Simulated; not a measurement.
# Cs2In2Te4, HSE06: a self-consistent calculation at fixed positions

Program: an electronic-structure code (development build), plane waves with its own PAW datasets. The cell is a known structure type with other elements put in, at an estimated volume. It was generated, and needn't be a real material.

## Input

Lengths are in Å, energies in eV and positions fractional. Keys for the starting density, mixing and convergence are left out.

```yaml
crystal:
  lattice:
    - [-4.355905, 4.355905, 3.704393]
    - [4.355905, -4.355905, 3.704393]
    - [4.355905, 4.355905, -3.704393]
  atoms:
    - { symbol: Cs, position: [0.25, 0.25, 0.0] }
    - { symbol: Cs, position: [0.75, 0.75, 0.0] }
    - { symbol: In, position: [0.75, 0.25, 0.5] }
    - { symbol: In, position: [0.25, 0.75, 0.5] }
    - { symbol: Te, position: [0.17544, 0.32456, 0.5] }
    - { symbol: Te, position: [0.32456, 0.82456, 0.14912] }
    - { symbol: Te, position: [0.82456, 0.67544, 0.5] }
    - { symbol: Te, position: [0.67544, 0.17544, 0.85088] }
kpoints:
  mp_grid: { grid: [2, 2, 2], shift: [0, 0, 0] }
magnetization:
  spin_polarized: false
scf:
  occupations: { method: fermi_dirac, width: 0.0947 }
hamiltonian:
  pseudopotentials: { kind: paw }
  xc: hse06
basis:
  ecutwfc: 420
```

## Result

The hybrid ran on the mesh above. Its free energy and density were then corrected to a 3×3×3 mesh, by adding the change that a PBE run showed between the two meshes.

- Free energy: -50498.6300 eV per cell, -6312.3288 eV per atom (its zero depends on the PAW datasets)
- Valence electrons: 108
- k-points at the start of the run: 4
- Spin: not polarised

Electrons near each atom are the smooth valence density's integral over a sphere (radii in Å: Cs 1.40, In 1.40, Te 1.40). The spheres may overlap, only waves up to 11 Å⁻¹ are summed, and the values aren't ionic charges.

| Atom | Electrons |
|---|---|
| Cs 1 | 6.73 |
| Cs 2 | 6.73 |
| In 3 | 11.37 |
| In 4 | 11.37 |
| Te 5 | 14.15 |
| Te 6 | 14.15 |
| Te 7 | 14.15 |
| Te 8 | 14.15 |

Long-wave Fourier components of the smooth valence density, as the integral over the cell of the density times exp(-iG·r), in electrons:

| h k l | d, Å | Re | Im |
|---|---|---|---|
| 0 0 1 | 6.160 | -20.1 | 0.00 |
| 1 -1 0 | 6.160 | -20.1 | 0.00 |
| 1 -1 1 | 4.356 | 0.81 | 0.00 |
| 1 -1 -1 | 4.356 | 0.81 | 0.00 |
| 1 1 -1 | 3.704 | 18.5 | 0.00 |
| 0 1 1 | 3.448 | 30.3 | 0.00 |
| 0 1 -2 | 3.448 | -30.3 | 0.00 |
| 1 0 1 | 3.448 | -30.3 | 0.00 |
| 1 0 -2 | 3.448 | 30.3 | 0.00 |
| 1 -2 0 | 3.448 | -30.3 | 0.00 |
| 1 -2 1 | 3.448 | 30.3 | 0.00 |
| 2 -1 0 | 3.448 | 30.3 | 0.00 |
| 2 -1 -1 | 3.448 | -30.3 | 0.00 |
| 0 2 -1 | 3.175 | 1.05 | 0.00 |

This state isn't known to be the ground state.
